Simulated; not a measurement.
# TeGaSe2, r2SCANh: a self-consistent calculation at fixed positions

Program: an electronic-structure code (development build), plane waves with its own PAW datasets. The system is an isolated atom, molecule or cluster in a periodic box.

## Input

Lengths are in Å, energies in eV and positions fractional. Keys for the starting density, mixing and convergence are left out.

```yaml
crystal:
  lattice:
    - [12.292732, 0.0, 0.0]
    - [0.0, 11.511956, 0.0]
    - [0.0, 0.0, 13.753662]
  atoms:
    - { symbol: Te, position: [0.399846532, 0.44743687, 0.646024787] }
    - { symbol: Ga, position: [0.444999223, 0.448235455, 0.455444722] }
    - { symbol: Se, position: [0.396043392, 0.577095716, 0.353975213] }
    - { symbol: Se, position: [0.603956608, 0.422904284, 0.39449858] }
kpoints:
  mp_grid: { grid: [1, 1, 1], shift: [0, 0, 0] }
magnetization:
  spin_polarized: false
scf:
  occupations: { method: fermi_dirac }
hamiltonian:
  pseudopotentials: { kind: paw }
  xc: r2scanh
total_charge: -1
basis:
  ecutwfc: 500
```

## Result

- Free energy: -21740.9161 eV per cell, -5435.2290 eV per atom (its zero depends on the PAW datasets)
- Valence electrons: 62
- k-points at the start of the run: 1
- Spin: not polarised

Electrons near each atom are the smooth valence density's integral over a sphere (radii in Å: Te 1.40, Ga 1.40, Se 1.40). The spheres may overlap, only waves up to 11 Å⁻¹ are summed, and the values aren't ionic charges.

| Atom | Electrons |
|---|---|
| Te 1 | 14.01 |
| Ga 2 | 12.48 |
| Se 3 | 15.03 |
| Se 4 | 15.00 |

Long-wave Fourier components of the smooth valence density, as its integral over the cell times exp(-iG·r), in electrons:

| h k l | d, Å | Re | Im |
|---|---|---|---|
| 0 0 1 | 13.754 | -43.9 | -13.2 |
| 1 0 0 | 12.293 | -49.6 | -13.5 |
| 0 1 0 | 11.512 | -54.5 | -9.07 |
| 1 0 1 | 9.165 | 40.0 | 18.4 |
| 1 0 -1 | 9.165 | 31.3 | -2.94 |
| 0 1 1 | 8.828 | 42.9 | 19.0 |
| 0 1 -1 | 8.828 | 34.7 | -3.00 |
| 1 1 0 | 8.403 | 48.2 | 19.8 |
| 1 -1 0 | 8.403 | 39.3 | 4.68 |
| 1 1 1 | 7.170 | -41.5 | -30.6 |
| 1 1 -1 | 7.170 | -27.6 | 2.92 |
| 1 -1 1 | 7.170 | -29.5 | -1.45 |
| 1 -1 -1 | 7.170 | -27.7 | 0.63 |
| 0 0 2 | 6.877 | 5.83 | 20.9 |

This state isn't known to be the ground state.
